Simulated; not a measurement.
# Pb2Li3S2, PBEsol: a self-consistent calculation at fixed positions

Program: an electronic-structure code (development build), plane waves with its own PAW datasets. The cell is a known structure type with other elements put in, then strained and with its atoms displaced. It was generated, and needn't be a real material.

## Input

Lengths are in Å, energies in eV and positions fractional. Keys for the starting density, mixing and convergence are left out.

```yaml
crystal:
  lattice:
    - [2.850466, -1.605108, -4.664473]
    - [0.000395, 3.280811, -4.689187]
    - [2.850158, 1.605386, 4.664186]
  atoms:
    - { symbol: Pb, position: [0.997521, 0.010954, 0.00606] }
    - { symbol: Pb, position: [0.50632, 0.496668, 0.50588] }
    - { symbol: Li, position: [0.503299, 0.003755, 0.509353] }
    - { symbol: Li, position: [0.996816, 0.496971, 0.496894] }
    - { symbol: Li, position: [0.002056, 0.996405, 0.505092] }
    - { symbol: S, position: [0.285348, 0.280458, 0.856979] }
    - { symbol: S, position: [0.724701, 0.713529, 0.150114] }
kpoints:
  mp_grid: { grid: [4, 4, 4], shift: [0.0, 0.5, 0.0] }
magnetization:
  spin_polarized: false
scf:
  occupations: { method: methfessel_paxton, width: 0.0377 }
  lower_state_search: "off"
hamiltonian:
  pseudopotentials: { kind: paw }
  xc: pbesol
basis:
  ecutwfc: 420
```

## Result

- Free energy: -25891.4745 eV per cell, -3698.7821 eV per atom (its zero depends on the PAW datasets)
- Energy extrapolated to zero smearing: -25891.4743 eV per cell
- Valence electrons: 49
- k-points at the start of the run: 32
- Spin: not polarised

Electrons near each atom are the smooth valence density's integral over a sphere (radii in Å: Pb 1.40, Li 1.40, S 1.32). The spheres may overlap, only waves up to 11 Å⁻¹ are summed, and the values aren't ionic charges.

| Atom | Electrons |
|---|---|
| Pb 1 | 11.93 |
| Pb 2 | 11.94 |
| Li 3 | 3.14 |
| Li 4 | 3.13 |
| Li 5 | 3.16 |
| S 6 | 5.21 |
| S 7 | 5.21 |

Long-wave Fourier components of the smooth valence density, as its integral over the cell times exp(-iG·r), in electrons:

| h k l | d, Å | Re | Im |
|---|---|---|---|
| 1 1 -1 | 4.672 | 0.22 | -0.39 |
| 0 0 1 | 4.638 | -1.75 | 0.04 |
| 1 0 0 | 4.638 | 0.72 | 0.69 |
| 0 1 0 | 4.628 | 0.53 | -1.02 |
| 1 1 0 | 4.039 | 9.72 | -0.56 |
| 0 1 -1 | 4.038 | 9.83 | -0.23 |
| 1 0 -1 | 3.989 | 9.83 | 0.59 |
| 1 2 -1 | 2.861 | 17.2 | -0.39 |
| 1 0 1 | 2.850 | 15.4 | -1.02 |
| 2 1 -1 | 2.848 | 17.1 | -0.23 |
| 1 1 -2 | 2.848 | 15.2 | 0.65 |
| 0 1 1 | 2.828 | 15.2 | -0.60 |
| 1 -1 0 | 2.828 | 16.9 | -0.14 |
| 2 2 -1 | 2.442 | -5.38 | -0.53 |

This state isn't known to be the ground state.
